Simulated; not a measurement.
# Dy2N2, PBE: a self-consistent calculation at fixed positions

Program: an electronic-structure code (development build), plane waves with its own PAW datasets. The cell is strained, with displaced atoms. It was generated, and needn't be a real material.

## Input

Lengths are in Å, energies in eV and positions fractional. Keys for the starting density, mixing and convergence are left out.

```yaml
crystal:
  lattice:
    - [-2.443849, -0.030501, 2.444059]
    - [2.47313, 0.022252, 2.47334]
    - [0.052754, 4.824765, -0.008249]
  atoms:
    - { symbol: Dy, position: [0.982012, 0.968111, 0.988431] }
    - { symbol: Dy, position: [0.490474, 0.506004, 0.497334] }
    - { symbol: "N", position: [0.975757, 0.996459, 0.492312] }
    - { symbol: "N", position: [0.526037, 0.511829, 0.966448] }
kpoints:
  mp_grid: { grid: [5, 5, 4], shift: [0.0, 0.5, 0.5] }
magnetization:
  spin_polarized: false
scf:
  occupations: { method: fermi_dirac }
  lower_state_search: "off"
hamiltonian:
  pseudopotentials: { kind: paw }
  xc: pbe
basis:
  ecutwfc: 420
```

## Result

- Free energy: -21976.9471 eV per cell, -5494.2368 eV per atom (its zero depends on the PAW datasets)
- Energy extrapolated to zero smearing: -21976.2934 eV per cell
- Valence electrons: 50
- k-points at the start of the run: 50
- Spin: not polarised

Electrons near each atom are the smooth valence density's integral over a sphere (radii in Å: Dy 1.40, N 1.02). The spheres may overlap, only waves up to 11 Å⁻¹ are summed, and the values aren't ionic charges.

| Atom | Electrons |
|---|---|
| Dy 1 | 18.07 |
| Dy 2 | 18.05 |
| N 3 | 4.78 |
| N 4 | 4.81 |

Long-wave Fourier components of the smooth valence density, as its integral over the cell times exp(-iG·r), in electrons:

| h k l | d, Å | Re | Im |
|---|---|---|---|
| 0 0 1 | 4.824 | -0.14 | 1.64 |
| 0 1 0 | 3.498 | -0.26 | 3.70 |
| 1 0 0 | 3.456 | -0.06 | 1.98 |
| 0 1 1 | 2.849 | 17.3 | 2.34 |
| 1 0 -1 | 2.833 | 17.9 | 1.89 |
| 0 1 -1 | 2.814 | 17.6 | 1.90 |
| 1 0 1 | 2.786 | 17.2 | 2.32 |
| 1 1 0 | 2.459 | 26.6 | 3.35 |
| 1 -1 0 | 2.458 | 27.1 | 0.23 |
| 0 0 2 | 2.412 | 26.3 | 3.32 |
| 1 -1 -1 | 2.209 | -0.18 | -3.23 |
| 1 1 -1 | 2.194 | -0.50 | 0.86 |
| 1 1 1 | 2.187 | -0.63 | 2.58 |
| 1 -1 1 | 2.171 | 0.09 | -1.37 |

This state isn't known to be the ground state.
